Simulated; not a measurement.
# Ni4S4Bi2, r2SCAN +U: a self-consistent calculation at fixed positions

Program: an electronic-structure code (development build), plane waves with its own PAW datasets. The cell is a known structure type with other elements put in, at an estimated volume. It was generated, and needn't be a real material.

## Input

Lengths are in Å, energies in eV and positions fractional. Keys for the starting density, mixing and convergence are left out.

```yaml
crystal:
  lattice:
    - [1.75044115, 3.0318547, 0.0]
    - [5.25132141, -3.0318547, 0.0]
    - [0.0, 0.0, 9.15326697]
  atoms:
    - { symbol: Ni, position: [0.0, 0.3333, 0.141], spin: 2.0 }
    - { symbol: Ni, position: [0.5, 0.8333, 0.141], spin: 2.0 }
    - { symbol: Ni, position: [0.0, 0.6667, 0.859], spin: 2.0 }
    - { symbol: Ni, position: [0.5, 0.1667, 0.859], spin: 2.0 }
    - { symbol: S, position: [0.0, 0.3333, 0.667], spin: 0.0 }
    - { symbol: S, position: [0.5, 0.8333, 0.667], spin: 0.0 }
    - { symbol: S, position: [0.0, 0.6667, 0.333], spin: 0.0 }
    - { symbol: S, position: [0.5, 0.1667, 0.333], spin: 0.0 }
    - { symbol: Bi, position: [0.0, 0.0, 0.0], spin: 0.0 }
    - { symbol: Bi, position: [0.5, 0.5, 0.0], spin: 0.0 }
kpoints:
  mp_grid: { grid: [5, 3, 2], shift: [0.0, 0.0, 0.0] }
magnetization:
  spin_polarized: true
scf:
  occupations: { method: fermi_dirac, width: 0.0359 }
hamiltonian:
  pseudopotentials: { kind: paw }
  xc: r2scan
  hubbard:
    projectors: all-electron-ortho-atomic
    sites: [{ species: Ni, l: d, u_eff: 4.91 }]
basis:
  ecutwfc: 500
```

## Result

- Free energy: -51811.1666 eV per cell, -5181.1167 eV per atom (its zero depends on the PAW datasets)
- Energy extrapolated to zero smearing: -51811.1566 eV per cell
- Valence electrons: 126
- k-points at the start of the run: 16 (the crystal's symmetry wasn't imposed)
- Spin: collinear
- Total spin moment of the cell: about 3.6 μB

Electrons near each atom are the smooth valence density's integral over a sphere (radii in Å: Ni 1.38, S 1.32, Bi 1.40). The spheres may overlap, only waves up to 11 Å⁻¹ are summed, and the values aren't ionic charges. The spin moments are the program's own, from other spheres that don't overlap.

| Atom | Electrons | Spin moment, μB |
|---|---|---|
| Ni 1 | 17.85 | 0.94 |
| Ni 2 | 17.84 | 0.95 |
| Ni 3 | 17.85 | 0.94 |
| Ni 4 | 17.84 | 0.95 |
| S 5 | 4.94 | -0.17 |
| S 6 | 4.92 | 0.29 |
| S 7 | 4.94 | -0.17 |
| S 8 | 4.92 | 0.29 |
| Bi 9 | 13.47 | -0.09 |
| Bi 10 | 13.43 | -0.05 |

Long-wave Fourier components of the smooth valence density, as its integral over the cell times exp(-iG·r), in electrons:

| h k l | d, Å | Re | Im |
|---|---|---|---|
| 0 0 1 | 9.153 | 60.4 | 0.00 |
| 0 0 2 | 4.577 | 1.11 | 0.00 |
| 0 1 2 | 3.653 | -0.03 | 0.00 |
| 1 0 0 | 3.501 | 0.07 | 0.00 |
| 1 0 1 | 3.270 | -0.03 | 0.00 |
| 1 0 -1 | 3.270 | -0.03 | 0.00 |
| 0 0 3 | 3.051 | -21.9 | 0.00 |
| 1 -1 0 | 3.032 | -16.6 | 0.00 |
| 1 1 0 | 3.032 | -16.6 | 0.00 |
| 0 2 0 | 3.032 | -16.6 | 0.00 |
| 1 -1 1 | 2.878 | 29.0 | 0.00 |
| 1 -1 -1 | 2.878 | -28.2 | 0.00 |
| 1 1 1 | 2.878 | -28.2 | 0.00 |
| 1 1 -1 | 2.878 | 29.0 | 0.00 |

This state isn't known to be the ground state.
